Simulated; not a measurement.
# O6Sr2CuCa, r2SCAN +U: a self-consistent calculation at fixed positions

Program: an electronic-structure code (development build), plane waves with its own PAW datasets. The cell is a slab in vacuum. It was generated, and needn't be a real material.

## Input

Lengths are in Å, energies in eV and positions fractional. Keys for the starting density, mixing and convergence are left out.

```yaml
crystal:
  lattice:
    - [5.939966, 0.0, 0.0]
    - [2.643455, -5.023855, 0.0]
    - [0.0, 0.0, 20.64750957]
  atoms:
    - { symbol: O, position: [0.660094, 0.111534, 0.45802435], spin: 0.0 }
    - { symbol: O, position: [0.889029, 0.516095, 0.58757115], spin: 0.0 }
    - { symbol: Sr, position: [0.888057, 0.017152, 0.58074614], spin: 0.0 }
    - { symbol: Sr, position: [0.592984, 0.67065, 0.46017557], spin: 0.0 }
    - { symbol: O, position: [0.105816, 0.115797, 0.46943724], spin: 0.0 }
    - { symbol: O, position: [0.079113, 0.619649, 0.46032203], spin: 0.0 }
    - { symbol: O, position: [0.386472, 0.539953, 0.56878779], spin: 0.0 }
    - { symbol: O, position: [0.432631, 0.043016, 0.58832808], spin: 0.0 }
    - { symbol: Cu, position: [0.265873, 0.294569, 0.51781835], spin: 1.0 }
    - { symbol: Ca, position: [0.955085, 0.959082, 0.41167193], spin: 0.0 }
kpoints:
  mp_grid: { grid: [4, 4, 1], shift: [0.0, 0.5, 0.0] }
magnetization:
  spin_polarized: true
scf:
  occupations: { method: fermi_dirac, width: 0.1473 }
hamiltonian:
  pseudopotentials: { kind: paw }
  xc: r2scan
  hubbard:
    projectors: all-electron-ortho-atomic
    sites: [{ species: Cu, l: d, u: 5.92, j: 0.55 }]
efield:
  axis: 3
  dipole_correction: true
basis:
  ecutwfc: 500
```

## Result

- Free energy: -18968.3449 eV per cell, -1896.8345 eV per atom (its zero depends on the PAW datasets)
- Energy extrapolated to zero smearing: -18968.1869 eV per cell
- Valence electrons: 85
- k-points at the start of the run: 8
- Spin: collinear
- Total spin moment of the cell: about 4.9 μB

Electrons near each atom are the smooth valence density's integral over a sphere (radii in Å: O 0.95, Sr 1.40, Cu 1.40, Ca 1.40). The spheres may overlap, only waves up to 11 Å⁻¹ are summed, and the values aren't ionic charges. The spin moments are the program's own, from other spheres that don't overlap.

| Atom | Electrons | Spin moment, μB |
|---|---|---|
| O 1 | 5.65 | 0.23 |
| O 2 | 5.30 | 1.09 |
| Sr 3 | 7.90 | -0.01 |
| Sr 4 | 7.92 | -0.01 |
| O 5 | 5.65 | 0.26 |
| O 6 | 5.59 | 0.36 |
| O 7 | 5.34 | 1.02 |
| O 8 | 5.38 | 0.91 |
| Cu 9 | 18.71 | 0.76 |
| Ca 10 | 9.73 | 0.02 |

Eigenvalues of the Hubbard occupation matrices (spin up; spin down):

- Cu 9 3d: 0.99 0.99 0.99 1.00 1.00; 0.42 0.90 0.98 0.99 0.99

Long-wave Fourier components of the smooth valence density, as its integral over the cell times exp(-iG·r), in electrons:

| h k l | d, Å | Re | Im |
|---|---|---|---|
| 0 0 1 | 20.648 | -78.3 | 3.97 |
| 0 0 2 | 10.324 | 60.3 | -6.12 |
| 0 0 3 | 6.883 | -36.5 | 5.38 |
| 1 0 0 | 5.257 | 6.81 | -9.99 |
| 0 0 4 | 5.162 | 13.7 | -1.89 |
| 1 0 1 | 5.094 | -3.05 | 7.18 |
| 1 0 -1 | 5.094 | -8.04 | 14.3 |
| 0 1 0 | 5.024 | 5.36 | -12.0 |
| 1 1 0 | 4.966 | -9.12 | 11.1 |
| 0 1 1 | 4.881 | -0.12 | 8.67 |
| 0 1 -1 | 4.881 | -7.62 | 15.7 |
| 1 1 1 | 4.829 | 10.3 | -15.7 |
| 1 1 -1 | 4.829 | 8.88 | -4.83 |
| 1 0 2 | 4.684 | -2.67 | -6.56 |

This state isn't known to be the ground state.
